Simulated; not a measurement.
# Ba3Zn3O6, r2SCAN: a self-consistent calculation at fixed positions

Program: an electronic-structure code (development build), plane waves with its own PAW datasets. The cell is strained, with displaced atoms. It was generated, and needn't be a real material.

## Input

Lengths are in Å, energies in eV and positions fractional. Keys for the starting density, mixing and convergence are left out.

```yaml
crystal:
  lattice:
    - [2.892039, 5.110822, -0.036983]
    - [-2.994287, 5.169855, -0.025814]
    - [-0.012638, -0.041027, 6.664856]
  atoms:
    - { symbol: Ba, position: [0.664094, 0.352031, 0.843398] }
    - { symbol: Ba, position: [0.050777, 0.617799, 0.190355] }
    - { symbol: Ba, position: [0.352291, 0.000663, 0.511674] }
    - { symbol: Zn, position: [0.522013, 0.522529, 0.330489] }
    - { symbol: Zn, position: [0.002856, 0.520127, 0.683869] }
    - { symbol: Zn, position: [0.480372, 0.998884, 0.006222] }
    - { symbol: O, position: [0.39596, 0.768405, 0.171926] }
    - { symbol: O, position: [0.845713, 0.373746, 0.473326] }
    - { symbol: O, position: [0.817636, 0.784036, 0.825376] }
    - { symbol: O, position: [0.212243, 0.212533, 0.889457] }
    - { symbol: O, position: [0.195488, 0.566916, 0.516092] }
    - { symbol: O, position: [0.571344, 0.221406, 0.193271] }
kpoints:
  mp_grid: { grid: [4, 4, 3], shift: [0.5, 0.5, 0.5] }
magnetization:
  spin_polarized: false
scf:
  occupations: { method: fermi_dirac }
  lower_state_search: "off"
hamiltonian:
  pseudopotentials: { kind: paw }
  xc: r2scan
basis:
  ecutwfc: 500
```

## Result

- Free energy: -31287.7818 eV per cell, -2607.3152 eV per atom (its zero depends on the PAW datasets)
- Energy extrapolated to zero smearing: -31287.7818 eV per cell
- Valence electrons: 102
- k-points at the start of the run: 24
- Spin: not polarised

Electrons near each atom are the smooth valence density's integral over a sphere (radii in Å: Ba 1.40, Zn 1.40, O 0.95). The spheres may overlap, only waves up to 11 Å⁻¹ are summed, and the values aren't ionic charges.

| Atom | Electrons |
|---|---|
| Ba 1 | 7.37 |
| Ba 2 | 7.51 |
| Ba 3 | 7.40 |
| Zn 4 | 12.95 |
| Zn 5 | 13.03 |
| Zn 6 | 12.54 |
| O 7 | 5.85 |
| O 8 | 5.68 |
| O 9 | 5.77 |
| O 10 | 5.82 |
| O 11 | 5.80 |
| O 12 | 5.70 |

Long-wave Fourier components of the smooth valence density, as the integral over the cell of the density times exp(-iG·r), in electrons:

| h k l | d, Å | Re | Im |
|---|---|---|---|
| 0 0 1 | 6.664 | 1.00 | -2.34 |
| 0 1 0 | 5.152 | -17.3 | 0.29 |
| 1 1 0 | 5.139 | -14.9 | -1.29 |
| 1 0 0 | 5.064 | -11.9 | -3.68 |
| 1 1 -1 | 4.094 | -9.94 | 24.9 |
| 0 1 -1 | 4.081 | 15.7 | -2.58 |
| 0 1 1 | 4.071 | 24.8 | -0.32 |
| 1 0 -1 | 4.051 | -7.49 | -18.4 |
| 1 1 1 | 4.046 | -10.7 | -16.3 |
| 1 0 1 | 4.014 | -15.9 | 23.4 |
| 0 0 2 | 3.332 | -1.35 | 2.76 |
| 1 2 0 | 2.987 | -16.7 | -8.08 |
| 1 -1 0 | 2.943 | -18.9 | -7.76 |
| 2 1 0 | 2.936 | -16.2 | 15.1 |

This state isn't known to be the ground state.
